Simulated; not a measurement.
# Si8Cu7CdNb10, PBE: a self-consistent calculation at fixed positions

Program: an electronic-structure code (development build), plane waves with its own PAW datasets. The cell is a crystal's, with a point defect. It was generated, and needn't be a real material.

## Input

Lengths are in Å, energies in eV and positions fractional. Keys for the starting density, mixing and convergence are left out.

```yaml
crystal:
  lattice:
    - [0.001785, -0.000476, 7.24695]
    - [5.135949, -5.13901, 1.813337]
    - [5.125089, 5.129043, -1.810811]
  atoms:
    - { symbol: Si, position: [0.102853, 0.181048, 0.694703] }
    - { symbol: Si, position: [0.623651, 0.188227, 0.715143] }
    - { symbol: Si, position: [0.228006, 0.317431, 0.197774] }
    - { symbol: Si, position: [0.729446, 0.311221, 0.193808] }
    - { symbol: Si, position: [0.374475, 0.810171, 0.314095] }
    - { symbol: Si, position: [0.899872, 0.794777, 0.313964] }
    - { symbol: Si, position: [0.301974, 0.684768, 0.801824] }
    - { symbol: Si, position: [0.77088, 0.687063, 0.81236] }
    - { symbol: Cu, position: [0.203561, 0.683958, 0.488983] }
    - { symbol: Cu, position: [0.695014, 0.679478, 0.469609] }
    - { symbol: Cu, position: [0.039469, 0.52273, 0.668216] }
    - { symbol: Cu, position: [0.532368, 0.514345, 0.674965] }
    - { symbol: Cu, position: [0.311096, 0.311458, 0.513706] }
    - { symbol: Cu, position: [0.782612, 0.331021, 0.521059] }
    - { symbol: Cd, position: [0.474842, 0.46322, 0.322091] }
    - { symbol: Cu, position: [0.936651, 0.474885, 0.336305] }
    - { symbol: Nb, position: [0.075781, 0.083146, 0.334607] }
    - { symbol: Nb, position: [0.561441, 0.059359, 0.324043] }
    - { symbol: Nb, position: [0.093018, 0.671773, 0.052677] }
    - { symbol: Nb, position: [0.615986, 0.657986, 0.062825] }
    - { symbol: Nb, position: [0.461499, 0.933763, 0.693501] }
    - { symbol: Nb, position: [0.913097, 0.922451, 0.65448] }
    - { symbol: Nb, position: [0.405374, 0.331115, 0.919313] }
    - { symbol: Nb, position: [0.894199, 0.335711, 0.939242] }
    - { symbol: Nb, position: [0.255587, 0.014408, 0.993217] }
    - { symbol: Nb, position: [0.747655, 0.984509, 0.00044] }
kpoints:
  mp_grid: { grid: [3, 3, 3], shift: [0.5, 0.0, 0.0] }
magnetization:
  spin_polarized: false
scf:
  occupations: { method: fermi_dirac }
  lower_state_search: "off"
hamiltonian:
  pseudopotentials: { kind: paw }
  xc: pbe
basis:
  ecutwfc: 420
```

## Result

- Free energy: -105248.1591 eV per cell, -4048.0061 eV per atom (its zero depends on the PAW datasets)
- Energy extrapolated to zero smearing: -105248.0075 eV per cell
- Valence electrons: 315
- k-points at the start of the run: 14
- Spin: not polarised

Electrons near each atom are the smooth valence density's integral over a sphere (radii in Å: Si 1.40, Cu 1.40, Cd 1.40, Nb 1.40). The spheres may overlap, only waves up to 11 Å⁻¹ are summed, and the values aren't ionic charges.

| Atom | Electrons |
|---|---|
| Si 1 | 3.77 |
| Si 2 | 4.03 |
| Si 3 | 3.97 |
| Si 4 | 4.12 |
| Si 5 | 3.79 |
| Si 6 | 3.85 |
| Si 7 | 3.90 |
| Si 8 | 4.05 |
| Cu 9 | 19.05 |
| Cu 10 | 19.07 |
| Cu 11 | 18.88 |
| Cu 12 | 19.17 |
| Cu 13 | 19.00 |
| Cu 14 | 19.10 |
| Cd 15 | 19.55 |
| Cu 16 | 19.08 |
| Nb 17 | 11.31 |
| Nb 18 | 11.34 |
| Nb 19 | 11.33 |
| Nb 20 | 11.45 |
| Nb 21 | 11.47 |
| Nb 22 | 11.31 |
| Nb 23 | 11.38 |
| Nb 24 | 11.41 |
| Nb 25 | 11.38 |
| Nb 26 | 11.48 |

Long-wave Fourier components of the smooth valence density, as its integral over the cell times exp(-iG·r), in electrons:

| h k l | d, Å | Re | Im |
|---|---|---|---|
| 0 1 0 | 7.265 | -61.6 | -2.31 |
| 0 0 1 | 7.251 | -62.2 | 1.46 |
| 1 0 0 | 6.834 | -7.46 | 8.20 |
| 1 1 0 | 5.691 | -3.30 | -0.63 |
| 1 0 -1 | 5.685 | -2.61 | 0.07 |
| 0 1 -1 | 5.134 | 46.3 | 1.16 |
| 0 1 1 | 5.130 | 39.2 | 1.19 |
| 1 1 -1 | 4.977 | 4.40 | -1.13 |
| 1 -1 0 | 4.479 | 2.68 | -9.84 |
| 1 0 1 | 4.475 | 3.90 | -2.45 |
| 1 -1 -1 | 4.103 | 5.10 | 6.63 |
| 1 1 1 | 4.103 | -9.71 | 0.24 |
| 0 2 0 | 3.632 | 29.6 | 4.69 |
| 0 0 2 | 3.626 | 37.3 | 4.75 |

This state isn't known to be the ground state.
